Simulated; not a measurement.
# TeCu2Na2O6, PBE: a self-consistent calculation at fixed positions

Program: an electronic-structure code (development build), plane waves with its own PAW datasets. The cell is a slab in vacuum. It was generated, and needn't be a real material.

## Input

Lengths are in Å, energies in eV and positions fractional. Keys for the starting density, mixing and convergence are left out.

```yaml
crystal:
  lattice:
    - [6.05886, 0.0, 0.0]
    - [1.218085, 5.166977, 0.0]
    - [0.0, 0.0, 20.20428368]
  atoms:
    - { symbol: Te, position: [0.099648, 0.75388, 0.51595476] }
    - { symbol: Cu, position: [0.191876, 0.322095, 0.57764574] }
    - { symbol: Cu, position: [0.035782, 0.257291, 0.42246836] }
    - { symbol: Na, position: [0.581038, 0.050829, 0.46287957] }
    - { symbol: Na, position: [0.668554, 0.513547, 0.54602897] }
    - { symbol: O, position: [0.923583, 0.073804, 0.50026873] }
    - { symbol: O, position: [0.239287, 0.914426, 0.42070286] }
    - { symbol: O, position: [0.303597, 0.456627, 0.49417882] }
    - { symbol: O, position: [0.023203, 0.626198, 0.57929714] }
    - { symbol: O, position: [0.881887, 0.612141, 0.45302748] }
    - { symbol: O, position: [0.361923, 0.926677, 0.56612499] }
kpoints:
  mp_grid: { grid: [3, 4, 1], shift: [0.0, 0.0, 0.0] }
magnetization:
  spin_polarized: false
scf:
  occupations: { method: fermi_dirac, width: 0.0536 }
  lower_state_search: "off"
hamiltonian:
  pseudopotentials: { kind: paw }
  xc: pbe
efield:
  axis: 3
  dipole_correction: true
  amplitude: 0.186
basis:
  ecutwfc: 420
```

## Result

- Free energy: -26596.7657 eV per cell, -2417.8878 eV per atom (its zero depends on the PAW datasets)
- Energy extrapolated to zero smearing: -26596.7136 eV per cell
- Valence electrons: 108
- k-points at the start of the run: 7
- Spin: not polarised

Electrons near each atom are the smooth valence density's integral over a sphere (radii in Å: Te 1.40, Cu 1.40, Na 1.40, O 0.95). The spheres may overlap, only waves up to 11 Å⁻¹ are summed, and the values aren't ionic charges.

| Atom | Electrons |
|---|---|
| Te 1 | 16.24 |
| Cu 2 | 19.18 |
| Cu 3 | 18.48 |
| Na 4 | 8.30 |
| Na 5 | 8.26 |
| O 6 | 5.77 |
| O 7 | 5.46 |
| O 8 | 5.76 |
| O 9 | 6.22 |
| O 10 | 5.61 |
| O 11 | 5.49 |

Long-wave Fourier components of the smooth valence density, as its integral over the cell times exp(-iG·r), in electrons:

| h k l | d, Å | Re | Im |
|---|---|---|---|
| 0 0 1 | 20.204 | -99.8 | 2.46 |
| 0 0 2 | 10.102 | 77.3 | -4.37 |
| 0 0 3 | 6.735 | -46.5 | 5.36 |
| 1 0 0 | 5.897 | 32.6 | -26.9 |
| 1 0 1 | 5.661 | -23.5 | 20.1 |
| 1 0 -1 | 5.661 | -35.2 | 27.2 |
| 0 1 0 | 5.167 | -6.92 | -12.2 |
| 1 0 2 | 5.093 | 10.2 | -8.77 |
| 1 0 -2 | 5.093 | 30.9 | -21.1 |
| 0 0 4 | 5.051 | 14.9 | -5.30 |
| 0 1 1 | 5.006 | 2.98 | 2.22 |
| 0 1 -1 | 5.006 | 9.43 | 17.4 |
| 0 1 2 | 4.600 | 1.68 | 10.1 |
| 0 1 -2 | 4.600 | -10.1 | -16.7 |

This state isn't known to be the ground state.
